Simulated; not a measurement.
# Ru2F6, r2SCAN with spin-orbit coupling: a self-consistent calculation at fixed positions

Program: an electronic-structure code (development build), plane waves with its own PAW datasets. The cell is strained, with displaced atoms. It was generated, and needn't be a real material.

## Input

Lengths are in Å, energies in eV and positions fractional. Keys for the starting density, mixing and convergence are left out.

```yaml
crystal:
  lattice:
    - [0.031639, -2.854659, 4.189665]
    - [2.299695, -1.645634, -4.168573]
    - [3.154312, 1.607278, 4.184133]
  atoms:
    - { symbol: Ru, position: [0.962029, 0.940844, 0.997375], spin: 2, spin_axis: [0.57551, 0.29325, 0.76341] }
    - { symbol: Ru, position: [0.473285, 0.475442, 0.519441], spin: 2, spin_axis: [0.57551, 0.29325, 0.76341] }
    - { symbol: F, position: [0.464142, 0.927065, 0.713765] }
    - { symbol: F, position: [0.038966, 0.179406, 0.724976] }
    - { symbol: F, position: [0.760232, 0.603595, 0.771168] }
    - { symbol: F, position: [0.633038, 0.115184, 0.273592] }
    - { symbol: F, position: [0.896359, 0.739957, 0.22476] }
    - { symbol: F, position: [0.288411, 0.445228, 0.263169] }
kpoints:
  mp_grid: { grid: [4, 4, 4], shift: [0.0, 0.0, 0.0] }
magnetization:
  noncollinear: true
  spin_orbit: true
scf:
  occupations: { method: fermi_dirac }
hamiltonian:
  pseudopotentials: { kind: paw_fr }
  xc: r2scan
basis:
  ecutwfc: 500
```

## Result

- Free energy: -16621.3368 eV per cell, -2077.6671 eV per atom (its zero depends on the PAW datasets)
- Energy extrapolated to zero smearing: -16621.3074 eV per cell
- Valence electrons: 74
- k-points at the start of the run: 64
- Spin: spinor wavefunctions
- Total spin moment of the cell: about (1.1, 0.6, 1.5) μB

Electrons near each atom are the smooth valence density's integral over a sphere (radii in Å: Ru 1.40, F 0.96). The spheres may overlap, only waves up to 11 Å⁻¹ are summed, and the values aren't ionic charges. The spin moments are the program's own, under a smooth weight round each atom that overlaps its neighbours', so an atom can show some of a neighbour's spin and they needn't add up to the total.

| Atom | Electrons | Spin moment (x, y, z), μB |
|---|---|---|
| Ru 1 | 15.94 | 0.44, 0.23, 0.60 |
| Ru 2 | 15.05 | 0.38, 0.19, 0.49 |
| F 3 | 6.68 | 0.04, 0.02, 0.05 |
| F 4 | 6.70 | 0.05, 0.03, 0.06 |
| F 5 | 6.87 | 0.13, 0.06, 0.17 |
| F 6 | 6.79 | 0.09, 0.04, 0.12 |
| F 7 | 6.82 | 0.10, 0.05, 0.13 |
| F 8 | 6.71 | 0.04, 0.02, 0.06 |

Long-wave Fourier components of the smooth valence density, as its integral over the cell times exp(-iG·r), in electrons:

| h k l | d, Å | Re | Im |
|---|---|---|---|
| 0 0 1 | 4.614 | -1.97 | 1.59 |
| 1 0 0 | 4.182 | -0.60 | 6.35 |
| 1 -1 1 | 4.180 | 2.03 | -2.52 |
| 0 1 0 | 4.167 | 1.05 | 3.30 |
| 1 0 1 | 3.727 | 22.7 | 6.19 |
| 0 1 -1 | 3.697 | 19.2 | 4.57 |
| 1 -1 0 | 3.680 | 23.7 | 0.47 |
| 1 -1 2 | 2.726 | 15.7 | -4.31 |
| 0 1 1 | 2.711 | 13.8 | 9.64 |
| 1 0 -1 | 2.709 | 19.1 | 4.89 |
| 2 -1 1 | 2.535 | 0.51 | 4.19 |
| 1 1 0 | 2.534 | 4.46 | 9.07 |
| 1 -2 1 | 2.519 | -1.43 | -5.02 |
| 1 0 2 | 2.352 | -1.48 | -2.98 |

This state isn't known to be the ground state.
